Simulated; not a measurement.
# Ce2Zn2Cs2Se6, r2SCAN: a self-consistent calculation at fixed positions

Program: an electronic-structure code (development build), plane waves with its own PAW datasets. The cell is a known structure type with other elements put in, at an estimated volume. It was generated, and needn't be a real material.

## Input

Lengths are in Å, energies in eV and positions fractional. Keys for the starting density, mixing and convergence are left out.

```yaml
crystal:
  lattice:
    - [4.334603, 0.0, 0.0]
    - [2.167301, -7.782392, 0.0]
    - [0.0, 0.0, -11.283816]
  atoms:
    - { symbol: Ce, position: [0.0, 0.0, 0.0] }
    - { symbol: Ce, position: [0.0, 0.0, 0.5] }
    - { symbol: Zn, position: [0.45987, 0.08026, 0.75] }
    - { symbol: Zn, position: [0.54013, 0.91974, 0.25] }
    - { symbol: Cs, position: [0.74216, 0.51568, 0.75] }
    - { symbol: Cs, position: [0.25784, 0.48432, 0.25] }
    - { symbol: Se, position: [0.06045, 0.8791, 0.75] }
    - { symbol: Se, position: [0.93955, 0.1209, 0.25] }
    - { symbol: Se, position: [0.37639, 0.24722, 0.94648] }
    - { symbol: Se, position: [0.62361, 0.75278, 0.44648] }
    - { symbol: Se, position: [0.62361, 0.75278, 0.05352] }
    - { symbol: Se, position: [0.37639, 0.24722, 0.55352] }
kpoints:
  mp_grid: { grid: [4, 3, 2], shift: [0.0, 0.5, 0.5] }
magnetization:
  spin_polarized: false
scf:
  occupations: { method: fermi_dirac, width: 0.1448 }
  lower_state_search: standard
hamiltonian:
  pseudopotentials: { kind: paw }
  xc: r2scan
basis:
  ecutwfc: 500
```

## Result

- Free energy: -64090.1396 eV per cell, -5340.8450 eV per atom (its zero depends on the PAW datasets)
- Energy extrapolated to zero smearing: -64089.6779 eV per cell
- Valence electrons: 162
- k-points at the start of the run: 7
- Spin: not polarised

Electrons near each atom are the smooth valence density's integral over a sphere (radii in Å: Ce 1.40, Zn 1.40, Cs 1.40, Se 1.40). The spheres may overlap, only waves up to 11 Å⁻¹ are summed, and the values aren't ionic charges.

| Atom | Electrons |
|---|---|
| Ce 1 | 9.26 |
| Ce 2 | 9.26 |
| Zn 3 | 11.11 |
| Zn 4 | 11.11 |
| Cs 5 | 6.70 |
| Cs 6 | 6.70 |
| Se 7 | 15.11 |
| Se 8 | 15.11 |
| Se 9 | 15.09 |
| Se 10 | 15.09 |
| Se 11 | 15.09 |
| Se 12 | 15.09 |

Long-wave Fourier components of the smooth valence density, as its integral over the cell times exp(-iG·r), in electrons:

| h k l | d, Å | Re | Im |
|---|---|---|---|
| 0 1 0 | 7.782 | 47.9 | 0.00 |
| 0 1 1 | 6.406 | 8.39 | 0.00 |
| 0 1 -1 | 6.406 | -8.39 | 0.00 |
| 0 1 2 | 4.568 | -10.5 | 0.00 |
| 0 1 -2 | 4.568 | -10.5 | 0.00 |
| 1 1 0 | 4.176 | -18.4 | 0.00 |
| 1 0 0 | 4.176 | -18.4 | 0.00 |
| 1 1 1 | 3.916 | -16.8 | 0.00 |
| 1 1 -1 | 3.916 | 16.8 | 0.00 |
| 1 0 1 | 3.916 | 16.8 | 0.00 |
| 1 0 -1 | 3.916 | -16.8 | 0.00 |
| 0 2 0 | 3.891 | -17.3 | 0.00 |
| 0 2 1 | 3.679 | -6.74 | 0.00 |
| 0 2 -1 | 3.679 | 6.74 | 0.00 |

This state isn't known to be the ground state.
